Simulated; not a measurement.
# NiCd7S8, r2SCAN: a self-consistent calculation at fixed positions

Program: an electronic-structure code (development build), plane waves with its own PAW datasets. The cell is a crystal's, with a point defect. It was generated, and needn't be a real material.

## Input

Lengths are in Å, energies in eV and positions fractional. Keys for the starting density, mixing and convergence are left out.

```yaml
crystal:
  lattice:
    - [0.0, 5.76475768, 5.76475768]
    - [5.76475768, 0.0, 5.76475768]
    - [5.76475768, 5.76475768, 0.0]
  atoms:
    - { symbol: Ni, position: [0.0, 0.0, 0.0], spin: 3.0 }
    - { symbol: Cd, position: [0.0, 0.0, 0.5] }
    - { symbol: Cd, position: [0.0, 0.5, 0.0] }
    - { symbol: Cd, position: [0.0, 0.5, 0.5] }
    - { symbol: Cd, position: [0.5, 0.0, 0.0] }
    - { symbol: Cd, position: [0.5, 0.0, 0.5] }
    - { symbol: Cd, position: [0.5, 0.5, 0.0] }
    - { symbol: Cd, position: [0.5, 0.5, 0.5] }
    - { symbol: S, position: [0.127155615, 0.127155615, 0.127155615] }
    - { symbol: S, position: [0.127155615, 0.127155615, 0.618533156] }
    - { symbol: S, position: [0.127155615, 0.618533156, 0.127155615] }
    - { symbol: S, position: [0.125, 0.625, 0.625] }
    - { symbol: S, position: [0.618533156, 0.127155615, 0.127155615] }
    - { symbol: S, position: [0.625, 0.125, 0.625] }
    - { symbol: S, position: [0.625, 0.625, 0.125] }
    - { symbol: S, position: [0.625, 0.625, 0.625] }
kpoints:
  mp_grid: { grid: [3, 3, 3], shift: [0.0, 0.0, 0.0] }
magnetization:
  spin_polarized: true
scf:
  occupations: { method: gaussian, width: 0.0344 }
hamiltonian:
  pseudopotentials: { kind: paw }
  xc: r2scan
basis:
  ecutwfc: 500
total_charge: 1
```

## Result

- Free energy: -70986.4668 eV per cell, -4436.6542 eV per atom (its zero depends on the PAW datasets)
- Energy extrapolated to zero smearing: -70986.4656 eV per cell
- Valence electrons: 205
- k-points at the start of the run: 14 (the crystal's symmetry wasn't imposed)
- Spin: collinear

Electrons near each atom are the smooth valence density's integral over a sphere (radii in Å: Ni 1.38, Cd 1.40, S 1.32). The spheres may overlap, only waves up to 11 Å⁻¹ are summed, and the values aren't ionic charges. The spin moments are the program's own, from other spheres that don't overlap.

| Atom | Electrons | Spin moment, μB |
|---|---|---|
| Ni 1 | 16.86 | 1.60 |
| Cd 2 | 18.79 | 0.00 |
| Cd 3 | 18.79 | 0.00 |
| Cd 4 | 18.79 | 0.00 |
| Cd 5 | 18.79 | 0.00 |
| Cd 6 | 18.79 | 0.00 |
| Cd 7 | 18.79 | 0.00 |
| Cd 8 | 18.79 | -0.01 |
| S 9 | 5.35 | 0.05 |
| S 10 | 5.35 | 0.05 |
| S 11 | 5.36 | 0.01 |
| S 12 | 5.40 | -0.04 |
| S 13 | 5.35 | 0.05 |
| S 14 | 5.40 | -0.05 |
| S 15 | 5.40 | -0.04 |
| S 16 | 5.40 | -0.04 |

Long-wave Fourier components of the smooth valence density, as its integral over the cell times exp(-iG·r), in electrons:

| h k l | d, Å | Re | Im |
|---|---|---|---|
| 0 0 1 | 6.657 | -1.74 | -0.27 |
| 0 1 0 | 6.657 | -1.75 | -0.29 |
| 1 0 0 | 6.657 | -1.74 | -0.27 |
| 1 1 1 | 6.657 | -1.74 | 0.27 |
| 0 1 1 | 5.765 | -1.79 | 0.00 |
| 1 0 1 | 5.765 | -1.79 | 0.00 |
| 1 1 0 | 5.765 | -1.79 | 0.00 |
| 1 2 1 | 4.076 | -0.74 | -0.04 |
| 2 1 1 | 4.076 | -0.72 | 0.00 |
| 0 1 -1 | 4.076 | -0.74 | -0.04 |
| 1 0 -1 | 4.076 | -0.72 | 0.00 |
| 1 1 2 | 4.076 | -0.72 | 0.00 |
| 1 -1 0 | 4.076 | -0.74 | 0.04 |
| 0 1 2 | 3.476 | -0.41 | 0.08 |

This state isn't known to be the ground state.
